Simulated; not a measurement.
# SCu, PBE: a self-consistent calculation at fixed positions

Program: an electronic-structure code (development build), plane waves with its own PAW datasets. The system is an isolated atom, molecule or cluster in a periodic box.

## Input

Lengths are in Å, energies in eV and positions fractional. Keys for the starting density, mixing and convergence are left out.

```yaml
crystal:
  lattice:
    - [11.134859, 0.0, 0.0]
    - [0.0, 9.093208, 0.0]
    - [0.0, 0.0, 7.272633]
  atoms:
    - { symbol: S, position: [0.098569, 0.85325, 0.297024] }
    - { symbol: Cu, position: [0.308052, 0.926132, 0.361431] }
kpoints:
  mp_grid: { grid: [1, 1, 1], shift: [0.0, 0.0, 0.0] }
magnetization:
  spin_polarized: false
scf:
  occupations: { method: fermi_dirac }
  lower_state_search: "off"
hamiltonian:
  pseudopotentials: { kind: paw }
  xc: pbe
basis:
  ecutwfc: 420
```

## Result

- Free energy: -7523.0788 eV per cell, -3761.5394 eV per atom (its zero depends on the PAW datasets)
- Energy extrapolated to zero smearing: -7522.9661 eV per cell
- Valence electrons: 25
- k-points at the start of the run: 1
- Spin: not polarised

Electrons near each atom are the smooth valence density's integral over a sphere (radii in Å: S 1.32, Cu 1.40). The spheres may overlap, only waves up to 11 Å⁻¹ are summed, and the values aren't ionic charges.

| Atom | Electrons |
|---|---|
| S 1 | 4.88 |
| Cu 2 | 17.92 |

Long-wave Fourier components of the smooth valence density, as its integral over the cell times exp(-iG·r), in electrons:

| h k l | d, Å | Re | Im |
|---|---|---|---|
| 1 0 0 | 11.135 | -1.67 | -20.6 |
| 0 1 0 | 9.093 | 19.6 | 12.6 |
| 0 0 1 | 7.273 | -13.0 | -18.7 |
| 1 1 0 | 7.043 | 6.97 | -16.1 |
| 1 -1 0 | 7.043 | -12.9 | -17.3 |
| 1 0 1 | 6.089 | -12.6 | 12.2 |
| 1 0 -1 | 6.089 | 18.0 | 10.5 |
| 0 1 1 | 5.680 | -1.17 | -20.7 |
| 0 1 -1 | 5.680 | -20.4 | 8.49 |
| 2 0 0 | 5.567 | -11.5 | 6.81 |
| 1 1 1 | 5.059 | -14.1 | 4.95 |
| 1 1 -1 | 5.059 | 9.25 | 15.9 |
| 1 -1 1 | 5.059 | -5.12 | 18.1 |
| 1 -1 -1 | 5.059 | 21.0 | -0.73 |

This state isn't known to be the ground state.
